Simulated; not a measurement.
# CuReS2, PBE: a self-consistent calculation at fixed positions

Program: an electronic-structure code (development build), plane waves with its own PAW datasets. The cell is a known structure type with other elements put in, at an estimated volume. It was generated, and needn't be a real material.

## Input

Lengths are in Å, energies in eV and positions fractional. Keys for the starting density, mixing and convergence are left out.

```yaml
crystal:
  lattice:
    - [3.53554629, 0.0, 0.0]
    - [-1.76777264, 3.06187543, 0.0]
    - [0.0, -2.04124694, 6.32962521]
  atoms:
    - { symbol: Cu, position: [0.1481, 0.2962, 0.4443], spin: 1, spin_axis: [1.0, 0.0, 0.0] }
    - { symbol: Re, position: [0.0, 0.0, 0.0], spin: 2, spin_axis: [1.0, 0.0, 0.0] }
    - { symbol: S, position: [0.2657, 0.5314, 0.7971] }
    - { symbol: S, position: [0.7425, 0.485, 0.2275] }
kpoints:
  mp_grid: { grid: [6, 6, 3], shift: [0.0, 0.5, 0.0] }
magnetization:
  noncollinear: true
  spin_orbit: false
  spin_spiral: { q: [0.0, 0.0, 0.5] }
scf:
  occupations: { method: fermi_dirac }
hamiltonian:
  pseudopotentials: { kind: paw }
  xc: pbe
basis:
  ecutwfc: 420
```

## Result

- Free energy: -19297.4009 eV per cell, -4824.3502 eV per atom (its zero depends on the PAW datasets)
- Energy extrapolated to zero smearing: -19297.3684 eV per cell
- Valence electrons: 46
- k-points at the start of the run: 33
- Spin: spinor wavefunctions

Electrons near each atom are the smooth valence density's integral over a sphere (radii in Å: Cu 1.40, Re 1.40, S 1.32). The spheres may overlap, only waves up to 11 Å⁻¹ are summed, and the values aren't ionic charges. The spin moments are the program's own, under a smooth weight round each atom that overlaps its neighbours', so an atom can show some of a neighbour's spin and they needn't add up to the total. Each is in the spiral's frame at its atom.

| Atom | Electrons | Spin moment (x, y, z), μB |
|---|---|---|
| Cu 1 | 18.56 | 0.01, -0.03, 0.00 |
| Re 2 | 13.69 | 0.95, 0.04, 0.00 |
| S 3 | 5.61 | 0.06, 0.04, 0.00 |
| S 4 | 5.57 | 0.06, -0.05, 0.00 |

Long-wave Fourier components of the smooth valence density, as its integral over the cell times exp(-iG·r), in electrons:

| h k l | d, Å | Re | Im |
|---|---|---|---|
| 0 0 1 | 6.330 | -1.61 | -6.22 |
| 0 0 2 | 3.165 | 15.0 | 10.4 |
| 0 1 -1 | 3.023 | 16.6 | 11.7 |
| 1 0 0 | 3.023 | 16.6 | -11.7 |
| 1 -1 0 | 3.023 | 16.6 | 11.7 |
| 0 1 0 | 2.914 | -1.03 | -13.5 |
| 1 0 -1 | 2.914 | -1.03 | 13.5 |
| 1 -1 1 | 2.914 | -1.03 | -13.5 |
| 0 1 -2 | 2.573 | -0.87 | -7.02 |
| 1 0 1 | 2.573 | -0.86 | 7.02 |
| 1 -1 -1 | 2.573 | -0.86 | -7.02 |
| 1 -1 2 | 2.384 | 4.26 | 13.0 |
| 0 1 1 | 2.384 | 4.26 | 13.0 |
| 1 0 -2 | 2.384 | 4.26 | -13.0 |

This state isn't known to be the ground state.
